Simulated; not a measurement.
# Cs2InAgCl6, r2SCAN: a self-consistent calculation at fixed positions

Program: an electronic-structure code (development build), plane waves with its own PAW datasets. The cell matches entry 1546186 of the Crystallography Open Database, at 1.047 times its volume per atom.

## Input

Lengths are in Å, energies in eV and positions fractional. Keys for the starting density, mixing and convergence are left out.

```yaml
crystal:
  lattice:
    - [0.0, 5.314793, 5.314793]
    - [5.314793, 0.0, 5.314793]
    - [5.314793, 5.314793, 0.0]
  atoms:
    - { symbol: Cs, position: [0.25, 0.25, 0.25] }
    - { symbol: Cs, position: [0.75, 0.75, 0.75] }
    - { symbol: In, position: [0.0, 0.0, 0.0] }
    - { symbol: Ag, position: [0.5, 0.5, 0.5] }
    - { symbol: Cl, position: [0.76021, 0.23979, 0.23979] }
    - { symbol: Cl, position: [0.23979, 0.76021, 0.23979] }
    - { symbol: Cl, position: [0.23979, 0.76021, 0.76021] }
    - { symbol: Cl, position: [0.76021, 0.23979, 0.76021] }
    - { symbol: Cl, position: [0.23979, 0.23979, 0.76021] }
    - { symbol: Cl, position: [0.76021, 0.76021, 0.23979] }
kpoints:
  mp_grid: { grid: [3, 3, 3], shift: [0.0, 0.0, 0.0] }
magnetization:
  spin_polarized: false
scf:
  occupations: { method: fermi_dirac, width: 0.0144 }
  lower_state_search: "off"
hamiltonian:
  pseudopotentials: { kind: paw }
  xc: r2scan
total_charge: -1
basis:
  ecutwfc: 500
```

## Result

- Free energy: -31099.2021 eV per cell, -3109.9202 eV per atom (its zero depends on the PAW datasets)
- Energy extrapolated to zero smearing: -31099.2003 eV per cell
- Valence electrons: 93
- k-points at the start of the run: 4
- Spin: not polarised

Electrons near each atom are the smooth valence density's integral over a sphere (radii in Å: Cs 1.40, In 1.40, Ag 1.40, Cl 1.28). The spheres may overlap, only waves up to 11 Å⁻¹ are summed, and the values aren't ionic charges.

| Atom | Electrons |
|---|---|
| Cs 1 | 6.69 |
| Cs 2 | 6.69 |
| In 3 | 11.52 |
| Ag 4 | 17.93 |
| Cl 5 | 6.27 |
| Cl 6 | 6.27 |
| Cl 7 | 6.27 |
| Cl 8 | 6.27 |
| Cl 9 | 6.27 |
| Cl 10 | 6.27 |

Long-wave Fourier components of the smooth valence density, as its integral over the cell times exp(-iG·r), in electrons:

| h k l | d, Å | Re | Im |
|---|---|---|---|
| 0 0 1 | 6.137 | -3.70 | 0.00 |
| 0 1 0 | 6.137 | -3.70 | 0.00 |
| 1 0 0 | 6.137 | -3.70 | 0.00 |
| 1 1 1 | 6.137 | -3.70 | 0.00 |
| 0 1 1 | 5.315 | 26.5 | 0.00 |
| 1 0 1 | 5.315 | 26.5 | 0.00 |
| 1 1 0 | 5.315 | 26.5 | 0.00 |
| 1 2 1 | 3.758 | 22.9 | 0.00 |
| 2 1 1 | 3.758 | 22.9 | 0.00 |
| 0 1 -1 | 3.758 | 22.9 | 0.00 |
| 1 0 -1 | 3.758 | 22.9 | 0.00 |
| 1 1 2 | 3.758 | 22.9 | 0.00 |
| 1 -1 0 | 3.758 | 22.9 | 0.00 |
| 0 1 2 | 3.205 | -5.82 | 0.00 |

This state isn't known to be the ground state.
